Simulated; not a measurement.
# In2Bi4Se8Br2O8P2Cl2Sn4, PBE: a self-consistent calculation at fixed positions

Program: an electronic-structure code (development build), plane waves with its own PAW datasets. The cell is a stack of two films. It was generated, and needn't be a real material.

## Input

Lengths are in Å, energies in eV and positions fractional. Keys for the starting density, mixing and convergence are left out.

```yaml
crystal:
  lattice:
    - [12.563184, 0.079647, 0.007799]
    - [0.027679, 4.353338, 0.084808]
    - [0.008455, 0.26456, 13.660827]
  atoms:
    - { symbol: In, position: [0.309593, 0.423922, 0.227228] }
    - { symbol: In, position: [0.30908, 0.959539, 0.031561] }
    - { symbol: Bi, position: [0.66486, 0.951757, 0.086192] }
    - { symbol: Bi, position: [0.946404, 0.450055, 0.187967] }
    - { symbol: Bi, position: [0.292924, 0.927601, 0.48257] }
    - { symbol: Bi, position: [0.747563, 0.936784, 0.365537] }
    - { symbol: Se, position: [0.182147, 0.940445, 0.181396] }
    - { symbol: Se, position: [0.436578, 0.472034, 0.103124] }
    - { symbol: Se, position: [0.06061, 0.904621, 0.539697] }
    - { symbol: Se, position: [0.967403, 0.95417, 0.319114] }
    - { symbol: Se, position: [0.889891, 0.944499, 0.057437] }
    - { symbol: Se, position: [0.726572, 0.432714, 0.217556] }
    - { symbol: Se, position: [0.204088, 0.423335, 0.381934] }
    - { symbol: Se, position: [0.828559, 0.410185, 0.472158] }
    - { symbol: Br, position: [0.453361, 0.947427, 0.310192] }
    - { symbol: Br, position: [0.573241, 0.926404, 0.564092] }
    - { symbol: O, position: [0.431227, 0.444859, 0.649756] }
    - { symbol: O, position: [0.738038, 0.424276, 0.921512] }
    - { symbol: O, position: [0.253797, 0.433518, 0.653934] }
    - { symbol: O, position: [0.950797, 0.383755, 0.931014] }
    - { symbol: O, position: [0.343781, 0.325365, 0.810573] }
    - { symbol: O, position: [0.830963, 0.31475, 0.76107] }
    - { symbol: P, position: [0.345784, 0.276434, 0.683357] }
    - { symbol: P, position: [0.826883, 0.254036, 0.893566] }
    - { symbol: Cl, position: [0.590438, 0.867312, 0.789492] }
    - { symbol: Cl, position: [0.090634, 0.818863, 0.780314] }
    - { symbol: O, position: [0.336308, 0.929442, 0.663214] }
    - { symbol: O, position: [0.838971, 0.900173, 0.916104] }
    - { symbol: Sn, position: [0.471527, 0.317037, 0.922526] }
    - { symbol: Sn, position: [0.714071, 0.325094, 0.657929] }
    - { symbol: Sn, position: [0.206545, 0.373825, 0.945382] }
    - { symbol: Sn, position: [0.982333, 0.311241, 0.668684] }
kpoints:
  mp_grid: { grid: [2, 4, 2], shift: [0.5, 0.0, 0.0] }
magnetization:
  spin_polarized: false
scf:
  occupations: { method: gaussian, width: 0.0117 }
  lower_state_search: "off"
hamiltonian:
  pseudopotentials: { kind: paw }
  xc: pbe
basis:
  ecutwfc: 420
```

## Result

- Free energy: -142402.2608 eV per cell, -4450.0707 eV per atom (its zero depends on the PAW datasets)
- Energy extrapolated to zero smearing: -142402.2607 eV per cell
- Valence electrons: 356
- k-points at the start of the run: 8
- Spin: not polarised

Electrons near each atom are the smooth valence density's integral over a sphere (radii in Å: In 1.40, Bi 1.40, Se 1.40, Br 1.40, O 0.95, P 1.39, Cl 1.28, Sn 1.40). The spheres may overlap, only waves up to 11 Å⁻¹ are summed, and the values aren't ionic charges.

| Atom | Electrons |
|---|---|
| In 1 | 11.61 |
| In 2 | 11.68 |
| Bi 3 | 12.59 |
| Bi 4 | 12.72 |
| Bi 5 | 12.55 |
| Bi 6 | 12.66 |
| Se 7 | 15.01 |
| Se 8 | 15.21 |
| Se 9 | 14.82 |
| Se 10 | 14.90 |
| Se 11 | 14.95 |
| Se 12 | 14.99 |
| Se 13 | 15.04 |
| Se 14 | 14.94 |
| Br 15 | 6.05 |
| Br 16 | 5.97 |
| O 17 | 5.99 |
| O 18 | 5.98 |
| O 19 | 5.98 |
| O 20 | 5.58 |
| O 21 | 5.65 |
| O 22 | 5.72 |
| P 23 | 10.68 |
| P 24 | 8.63 |
| Cl 25 | 6.11 |
| Cl 26 | 6.09 |
| O 27 | 5.76 |
| O 28 | 5.79 |
| Sn 29 | 12.09 |
| Sn 30 | 12.11 |
| Sn 31 | 12.08 |
| Sn 32 | 11.96 |

Long-wave Fourier components of the smooth valence density, as its integral over the cell times exp(-iG·r), in electrons:

| h k l | d, Å | Re | Im |
|---|---|---|---|
| 0 0 1 | 13.653 | 11.2 | -30.6 |
| 1 0 0 | 12.562 | 23.7 | -4.45 |
| 1 0 1 | 9.248 | -21.5 | -8.08 |
| 1 0 -1 | 9.241 | -22.9 | 18.1 |
| 0 0 2 | 6.827 | 3.26 | -24.2 |
| 2 0 0 | 6.281 | -44.1 | 44.0 |
| 1 0 2 | 6.000 | -7.09 | 6.60 |
| 1 0 -2 | 5.996 | 3.37 | -16.2 |
| 2 0 1 | 5.708 | 10.6 | 38.1 |
| 2 0 -1 | 5.704 | 3.16 | -2.66 |
| 2 0 2 | 4.624 | -4.88 | -3.96 |
| 2 0 -2 | 4.620 | -3.40 | 24.2 |
| 0 0 3 | 4.551 | 9.58 | 5.64 |
| 0 1 0 | 4.351 | -0.28 | -36.9 |

This state isn't known to be the ground state.
